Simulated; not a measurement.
# CeB6, PBE: a self-consistent calculation at fixed positions

Program: an electronic-structure code (development build), plane waves with its own PAW datasets. The cell matches entry 5910033 of the Crystallography Open Database, at 0.985 times its volume per atom.

## Input

Lengths are in Å, energies in eV and positions fractional. Keys for the starting density, mixing and convergence are left out.

```yaml
crystal:
  lattice:
    - [4.10834201, 0.0, 0.0]
    - [0.0, 4.10834201, 0.0]
    - [0.0, 0.0, 4.10834201]
  atoms:
    - { symbol: Ce, position: [0.0, 0.0, 0.0] }
    - { symbol: B, position: [0.5, 0.5, 0.207] }
    - { symbol: B, position: [0.5, 0.5, 0.793] }
    - { symbol: B, position: [0.207, 0.5, 0.5] }
    - { symbol: B, position: [0.793, 0.5, 0.5] }
    - { symbol: B, position: [0.5, 0.207, 0.5] }
    - { symbol: B, position: [0.5, 0.793, 0.5] }
kpoints:
  mp_grid: { grid: [5, 5, 5], shift: [0.0, 0.0, 0.0] }
magnetization:
  spin_polarized: true
scf:
  occupations: { method: fermi_dirac, width: 0.0803 }
hamiltonian:
  pseudopotentials: { kind: paw }
  xc: pbe
basis:
  ecutwfc: 420
```

## Result

- Free energy: -7514.5110 eV per cell, -1073.5016 eV per atom (its zero depends on the PAW datasets)
- Energy extrapolated to zero smearing: -7514.4512 eV per cell
- Valence electrons: 30
- k-points at the start of the run: 10
- Spin: collinear
- Total spin moment of the cell: about 0.7 μB

Electrons near each atom are the smooth valence density's integral over a sphere (radii in Å: Ce 1.40, B 1.15). The spheres may overlap, only waves up to 11 Å⁻¹ are summed, and the values aren't ionic charges. The spin moments are the program's own, from other spheres that don't overlap.

| Atom | Electrons | Spin moment, μB |
|---|---|---|
| Ce 1 | 9.29 | 0.66 |
| B 2 | 3.73 | 0.00 |
| B 3 | 3.73 | 0.00 |
| B 4 | 3.73 | 0.00 |
| B 5 | 3.73 | 0.00 |
| B 6 | 3.73 | 0.00 |
| B 7 | 3.73 | 0.00 |

Long-wave Fourier components of the smooth valence density, as its integral over the cell times exp(-iG·r), in electrons:

| h k l | d, Å | Re | Im |
|---|---|---|---|
| 0 0 1 | 4.108 | -0.12 | 0.00 |
| 0 1 0 | 4.108 | -0.12 | 0.00 |
| 1 0 0 | 4.108 | -0.12 | 0.00 |
| 0 1 1 | 2.905 | 5.58 | 0.00 |
| 0 1 -1 | 2.905 | 5.58 | 0.00 |
| 1 0 1 | 2.905 | 5.58 | 0.00 |
| 1 0 -1 | 2.905 | 5.58 | 0.00 |
| 1 1 0 | 2.905 | 5.58 | 0.00 |
| 1 -1 0 | 2.905 | 5.58 | 0.00 |
| 1 1 1 | 2.372 | 4.29 | 0.00 |
| 1 1 -1 | 2.372 | 4.29 | 0.00 |
| 1 -1 1 | 2.372 | 4.29 | 0.00 |
| 1 -1 -1 | 2.372 | 4.29 | 0.00 |
| 0 0 2 | 2.054 | 3.15 | 0.00 |

This state isn't known to be the ground state. An open f shell has many self-consistent states, and a run often ends in a higher one.
